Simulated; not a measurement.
# Pt2U2Ge2, LDA: a self-consistent calculation at fixed positions

Program: an electronic-structure code (development build), plane waves with its own PAW datasets. The cell matches entry 1525907 of the Crystallography Open Database, at 1.045 times its volume per atom.

## Input

Lengths are in Å, energies in eV and positions fractional. Keys for the starting density, mixing and convergence are left out.

```yaml
crystal:
  lattice:
    - [-2.19162, 3.63748, 3.804895]
    - [4.383239, 0.0, 0.0]
    - [2.19162, 3.63748, -3.804895]
  atoms:
    - { symbol: Pt, position: [0.0357, 0.314, 0.4077] }
    - { symbol: Pt, position: [0.5923, 0.314, 0.9643] }
    - { symbol: U, position: [0.186, 0.686, 0.814] }
    - { symbol: U, position: [0.625, 0.625, 0.375] }
    - { symbol: Ge, position: [0.19, 0.984, 0.222] }
    - { symbol: Ge, position: [0.778, 0.984, 0.81] }
kpoints:
  mp_grid: { grid: [4, 5, 4], shift: [0.5, 0.5, 0.5] }
magnetization:
  spin_polarized: false
scf:
  occupations: { method: fermi_dirac }
  lower_state_search: "off"
hamiltonian:
  pseudopotentials: { kind: paw }
  xc: lda
basis:
  ecutwfc: 420
```

## Result

- Free energy: -60351.4142 eV per cell, -10058.5690 eV per atom (its zero depends on the PAW datasets)
- Energy extrapolated to zero smearing: -60351.1189 eV per cell
- Valence electrons: 92
- k-points at the start of the run: 26
- Spin: not polarised

Electrons near each atom are the smooth valence density's integral over a sphere (radii in Å: Pt 1.40, U 1.40, Ge 1.40). The spheres may overlap, only waves up to 11 Å⁻¹ are summed, and the values aren't ionic charges.

| Atom | Electrons |
|---|---|
| Pt 1 | 17.12 |
| Pt 2 | 17.12 |
| U 3 | 10.86 |
| U 4 | 10.84 |
| Ge 5 | 13.23 |
| Ge 6 | 13.23 |

Long-wave Fourier components of the smooth valence density, as the integral over the cell of the density times exp(-iG·r), in electrons:

| h k l | d, Å | Re | Im |
|---|---|---|---|
| 0 0 1 | 5.259 | 5.53 | -3.45 |
| 1 0 0 | 5.259 | 5.53 | 3.45 |
| 1 0 -1 | 3.805 | -1.95 | 10.1 |
| 1 -1 -1 | 3.798 | 3.24 | -9.53 |
| 0 1 0 | 3.798 | 3.24 | -9.53 |
| 0 1 1 | 3.754 | 1.33 | 0.00 |
| 1 -1 0 | 3.754 | 1.33 | 0.00 |
| 1 0 1 | 3.638 | -27.5 | 0.00 |
| 0 1 -1 | 2.672 | 10.2 | -2.69 |
| 1 1 0 | 2.672 | 10.2 | -2.69 |
| 1 -1 -2 | 2.672 | 10.2 | -2.69 |
| 2 -1 -1 | 2.672 | 10.2 | -2.69 |
| 0 0 2 | 2.629 | -5.51 | 23.1 |
| 2 0 0 | 2.629 | -5.51 | -23.1 |

This state isn't known to be the ground state.
